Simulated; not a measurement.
# Cs3Se2C8H, r2SCAN: a self-consistent calculation at fixed positions

Program: an electronic-structure code (development build), plane waves with its own PAW datasets. The cell is a known structure type with other elements put in, at an estimated volume. It was generated, and needn't be a real material.

## Input

Lengths are in Å, energies in eV and positions fractional. Keys for the starting density, mixing and convergence are left out.

```yaml
crystal:
  lattice:
    - [5.45864, 3.198285, 0.0]
    - [5.45864, -3.198285, 0.0]
    - [3.221365, 0.0, -7.821428]
  atoms:
    - { symbol: Cs, position: [0.0, 0.0, 0.0] }
    - { symbol: Cs, position: [0.19775, 0.19775, 0.39309] }
    - { symbol: Cs, position: [0.80225, 0.80225, 0.60691] }
    - { symbol: Se, position: [0.42695, 0.42695, 0.76459] }
    - { symbol: Se, position: [0.57305, 0.57305, 0.23541] }
    - { symbol: C, position: [0.6984, 0.27338, 0.30997] }
    - { symbol: C, position: [0.72662, 0.3016, 0.69003] }
    - { symbol: C, position: [0.3016, 0.72662, 0.69003] }
    - { symbol: C, position: [0.27338, 0.6984, 0.30997] }
    - { symbol: C, position: [0.39012, 0.39012, 0.97966] }
    - { symbol: C, position: [0.60988, 0.60988, 0.02034] }
    - { symbol: C, position: [0.28684, 0.28684, 0.73664] }
    - { symbol: C, position: [0.71316, 0.71316, 0.26336] }
    - { symbol: H, position: [0.5, 0.5, 0.0] }
kpoints:
  mp_grid: { grid: [4, 4, 3], shift: [0.5, 0.5, 0.5] }
magnetization:
  spin_polarized: false
scf:
  occupations: { method: fermi_dirac }
  lower_state_search: "off"
hamiltonian:
  pseudopotentials: { kind: paw }
  xc: r2scan
total_charge: 2
basis:
  ecutwfc: 500
```

## Result

- Free energy: -30012.2513 eV per cell, -2143.7322 eV per atom (its zero depends on the PAW datasets)
- Energy extrapolated to zero smearing: -30012.0659 eV per cell
- Valence electrons: 90
- k-points at the start of the run: 16
- Spin: not polarised

Electrons near each atom are the smooth valence density's integral over a sphere (radii in Å: Cs 1.40, Se 1.40, C 1.06, H 0.66). The spheres may overlap, only waves up to 11 Å⁻¹ are summed, and the values aren't ionic charges.

| Atom | Electrons |
|---|---|
| Cs 1 | 6.66 |
| Cs 2 | 6.65 |
| Cs 3 | 6.65 |
| Se 4 | 17.60 |
| Se 5 | 17.60 |
| C 6 | 3.68 |
| C 7 | 3.68 |
| C 8 | 3.68 |
| C 9 | 3.68 |
| C 10 | 3.74 |
| C 11 | 3.74 |
| C 12 | 3.68 |
| C 13 | 3.68 |
| H 14 | 0.82 |

Long-wave Fourier components of the smooth valence density, as its integral over the cell times exp(-iG·r), in electrons:

| h k l | d, Å | Re | Im |
|---|---|---|---|
| 0 0 1 | 7.821 | 0.58 | 0.00 |
| 0 1 0 | 5.403 | -25.0 | 0.00 |
| 1 0 0 | 5.403 | -25.0 | 0.00 |
| 1 1 1 | 5.248 | -14.8 | 0.00 |
| 1 1 0 | 5.047 | 21.8 | 0.00 |
| 0 1 1 | 4.941 | 7.71 | 0.00 |
| 1 0 1 | 4.941 | 7.71 | 0.00 |
| 0 1 -1 | 4.074 | -15.2 | 0.00 |
| 1 0 -1 | 4.074 | -15.2 | 0.00 |
| 0 0 2 | 3.911 | -25.2 | 0.00 |
| 1 1 2 | 3.891 | -13.7 | 0.00 |
| 1 1 -1 | 3.654 | 31.9 | 0.00 |
| 0 1 2 | 3.528 | 32.7 | 0.00 |
| 1 0 2 | 3.528 | 32.7 | 0.00 |

This state isn't known to be the ground state.
